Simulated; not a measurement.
# Ge8Pt2, PBE: a self-consistent calculation at fixed positions

Program: an electronic-structure code (development build), plane waves with its own PAW datasets. The cell is a known structure type with other elements put in, then strained and with its atoms displaced. It was generated, and needn't be a real material.

## Input

Lengths are in Å, energies in eV and positions fractional. Keys for the starting density, mixing and convergence are left out.

```yaml
crystal:
  lattice:
    - [-5.783964, 0.014015, 0.005695]
    - [0.014023, -5.892419, -0.070611]
    - [-0.01213, 3.009636, 5.292919]
  atoms:
    - { symbol: Ge, position: [0.833003, 0.81708, 0.204181] }
    - { symbol: Ge, position: [0.163163, 0.452668, 0.207033] }
    - { symbol: Ge, position: [0.692382, 0.273741, 0.230422] }
    - { symbol: Ge, position: [0.359534, 0.983489, 0.259187] }
    - { symbol: Pt, position: [0.008307, 0.033232, 0.958603] }
    - { symbol: Pt, position: [0.493988, 0.50342, 0.991237] }
    - { symbol: Ge, position: [0.678604, 0.70543, 0.755533] }
    - { symbol: Ge, position: [0.339016, 0.031094, 0.702016] }
    - { symbol: Ge, position: [0.816252, 0.206114, 0.704967] }
    - { symbol: Ge, position: [0.180032, 0.540016, 0.737948] }
kpoints:
  mp_grid: { grid: [3, 4, 4], shift: [0.0, 0.0, 0.0] }
magnetization:
  spin_polarized: false
scf:
  occupations: { method: fermi_dirac }
  lower_state_search: "off"
hamiltonian:
  pseudopotentials: { kind: paw }
  xc: pbe
basis:
  ecutwfc: 420
```

## Result

- Free energy: -59405.5943 eV per cell, -5940.5594 eV per atom (its zero depends on the PAW datasets)
- Energy extrapolated to zero smearing: -59405.5445 eV per cell
- Valence electrons: 148
- k-points at the start of the run: 26
- Spin: not polarised

Electrons near each atom are the smooth valence density's integral over a sphere (radii in Å: Ge 1.40, Pt 1.40). The spheres may overlap, only waves up to 11 Å⁻¹ are summed, and the values aren't ionic charges.

| Atom | Electrons |
|---|---|
| Ge 1 | 13.00 |
| Ge 2 | 13.13 |
| Ge 3 | 13.04 |
| Ge 4 | 12.94 |
| Pt 5 | 17.46 |
| Pt 6 | 17.44 |
| Ge 7 | 13.00 |
| Ge 8 | 13.00 |
| Ge 9 | 12.96 |
| Ge 10 | 12.89 |

Long-wave Fourier components of the smooth valence density, as its integral over the cell times exp(-iG·r), in electrons:

| h k l | d, Å | Re | Im |
|---|---|---|---|
| 1 0 0 | 5.784 | -1.33 | 1.55 |
| 0 0 1 | 5.256 | 29.6 | 4.66 |
| 0 1 -1 | 5.193 | -3.18 | 3.41 |
| 0 1 0 | 5.087 | 3.34 | -5.32 |
| 1 0 1 | 3.894 | 3.79 | 3.17 |
| 1 0 -1 | 3.886 | 1.25 | 0.47 |
| 1 -1 1 | 3.874 | 20.1 | 11.0 |
| 1 1 -1 | 3.854 | 6.88 | -2.54 |
| 1 -1 0 | 3.826 | 8.35 | 6.27 |
| 1 1 0 | 3.814 | 8.90 | 0.09 |
| 0 1 -2 | 3.044 | 1.06 | -3.29 |
| 0 1 1 | 2.980 | -8.63 | 0.49 |
| 0 2 -1 | 2.946 | -18.3 | -0.52 |
| 2 0 0 | 2.892 | -19.4 | 3.36 |

This state isn't known to be the ground state.
